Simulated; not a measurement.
# Ge4Hf2, LDA: a self-consistent calculation at fixed positions

Program: an electronic-structure code (development build), plane waves with its own PAW datasets. The cell is a known structure type with other elements put in, at an estimated volume. It was generated, and needn't be a real material.

## Input

Lengths are in Å, energies in eV and positions fractional. Keys for the starting density, mixing and convergence are left out.

```yaml
crystal:
  lattice:
    - [3.836472, 0.0, 0.0]
    - [1.918236, -7.580709, 0.0]
    - [0.0, 0.0, -3.807414]
  atoms:
    - { symbol: Ge, position: [0.75, 0.5, 0.75] }
    - { symbol: Ge, position: [0.25, 0.5, 0.25] }
    - { symbol: Hf, position: [0.106, 0.788, 0.75] }
    - { symbol: Hf, position: [0.894, 0.212, 0.25] }
    - { symbol: Ge, position: [0.441, 0.118, 0.75] }
    - { symbol: Ge, position: [0.559, 0.882, 0.25] }
kpoints:
  mp_grid: { grid: [5, 3, 5], shift: [0.0, 0.0, 0.5] }
magnetization:
  spin_polarized: false
scf:
  occupations: { method: cold, width: 0.067 }
  lower_state_search: "off"
hamiltonian:
  pseudopotentials: { kind: paw }
  xc: lda
basis:
  ecutwfc: 420
```

## Result

- Free energy: -47819.7306 eV per cell, -7969.9551 eV per atom (its zero depends on the PAW datasets)
- Energy extrapolated to zero smearing: -47819.7314 eV per cell
- Valence electrons: 108
- k-points at the start of the run: 24
- Spin: not polarised

Electrons near each atom are the smooth valence density's integral over a sphere (radii in Å: Ge 1.40, Hf 1.40). The spheres may overlap, only waves up to 11 Å⁻¹ are summed, and the values aren't ionic charges.

| Atom | Electrons |
|---|---|
| Ge 1 | 13.06 |
| Ge 2 | 13.06 |
| Hf 3 | 24.01 |
| Hf 4 | 24.01 |
| Ge 5 | 13.16 |
| Ge 6 | 13.16 |

Long-wave Fourier components of the smooth valence density, as its integral over the cell times exp(-iG·r), in electrons:

| h k l | d, Å | Re | Im |
|---|---|---|---|
| 0 1 0 | 7.581 | 4.53 | 0.00 |
| 0 2 0 | 3.790 | -11.6 | 0.00 |
| 1 0 0 | 3.719 | 10.8 | 0.00 |
| 1 1 0 | 3.719 | 10.8 | 0.00 |
| 0 1 1 | 3.402 | -22.4 | 0.00 |
| 0 1 -1 | 3.402 | 22.4 | 0.00 |
| 1 2 0 | 3.056 | -23.2 | 0.00 |
| 1 -1 0 | 3.056 | -23.2 | 0.00 |
| 0 2 1 | 2.686 | 3.40 | 0.00 |
| 0 2 -1 | 2.686 | -3.40 | 0.00 |
| 1 0 1 | 2.660 | 8.17 | 0.00 |
| 1 0 -1 | 2.660 | -8.17 | 0.00 |
| 1 1 1 | 2.660 | -8.17 | 0.00 |
| 1 1 -1 | 2.660 | 8.17 | 0.00 |

This state isn't known to be the ground state.
